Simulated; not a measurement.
# RuSnHg, PBEsol: a self-consistent calculation at fixed positions

Program: an electronic-structure code (development build), plane waves with its own PAW datasets. The cell is a known structure type with other elements put in, then strained and with its atoms displaced. It was generated, and needn't be a real material.

## Input

Lengths are in Å, energies in eV and positions fractional. Keys for the starting density, mixing and convergence are left out.

```yaml
crystal:
  lattice:
    - [-0.05029, 3.31505, 3.254354]
    - [3.223079, -0.03722, 3.241284]
    - [3.201373, 3.280273, -0.015514]
  atoms:
    - { symbol: Ru, position: [0.511367, 0.495958, 0.487398] }
    - { symbol: Sn, position: [0.26882, 0.241668, 0.251946] }
    - { symbol: Hg, position: [0.007292, 0.008268, 0.000657] }
kpoints:
  mp_grid: { grid: [5, 5, 5], shift: [0.5, 0.0, 0.0] }
magnetization:
  spin_polarized: false
scf:
  occupations: { method: fermi_dirac, width: 0.077 }
  lower_state_search: "off"
hamiltonian:
  pseudopotentials: { kind: paw }
  xc: pbesol
basis:
  ecutwfc: 420
```

## Result

- Free energy: -25432.3322 eV per cell, -8477.4441 eV per atom (its zero depends on the PAW datasets)
- Energy extrapolated to zero smearing: -25432.3065 eV per cell
- Valence electrons: 50
- k-points at the start of the run: 63
- Spin: not polarised

Electrons near each atom are the smooth valence density's integral over a sphere (radii in Å: Ru 1.40, Sn 1.40, Hg 1.40). The spheres may overlap, only waves up to 11 Å⁻¹ are summed, and the values aren't ionic charges.

| Atom | Electrons |
|---|---|
| Ru 1 | 14.85 |
| Sn 2 | 12.35 |
| Hg 3 | 18.61 |

Long-wave Fourier components of the smooth valence density, as its integral over the cell times exp(-iG·r), in electrons:

| h k l | d, Å | Re | Im |
|---|---|---|---|
| 1 0 0 | 3.813 | 1.99 | -9.46 |
| 0 1 0 | 3.792 | 3.62 | -10.7 |
| 0 0 1 | 3.759 | 3.04 | -10.6 |
| 1 1 1 | 3.735 | 3.78 | 7.64 |
| 1 0 1 | 3.316 | 15.2 | 0.58 |
| 1 1 0 | 3.256 | 14.9 | -1.19 |
| 0 1 1 | 3.237 | 14.8 | 0.00 |
| 1 -1 0 | 2.342 | 23.2 | -1.72 |
| 0 1 -1 | 2.324 | 23.1 | -0.44 |
| 2 1 1 | 2.322 | 22.8 | -2.90 |
| 1 0 -1 | 2.305 | 22.8 | -2.13 |
| 1 1 2 | 2.291 | 22.6 | -0.75 |
| 1 2 1 | 2.285 | 22.5 | -1.18 |
| 2 0 1 | 2.005 | 3.21 | 4.62 |

This state isn't known to be the ground state.
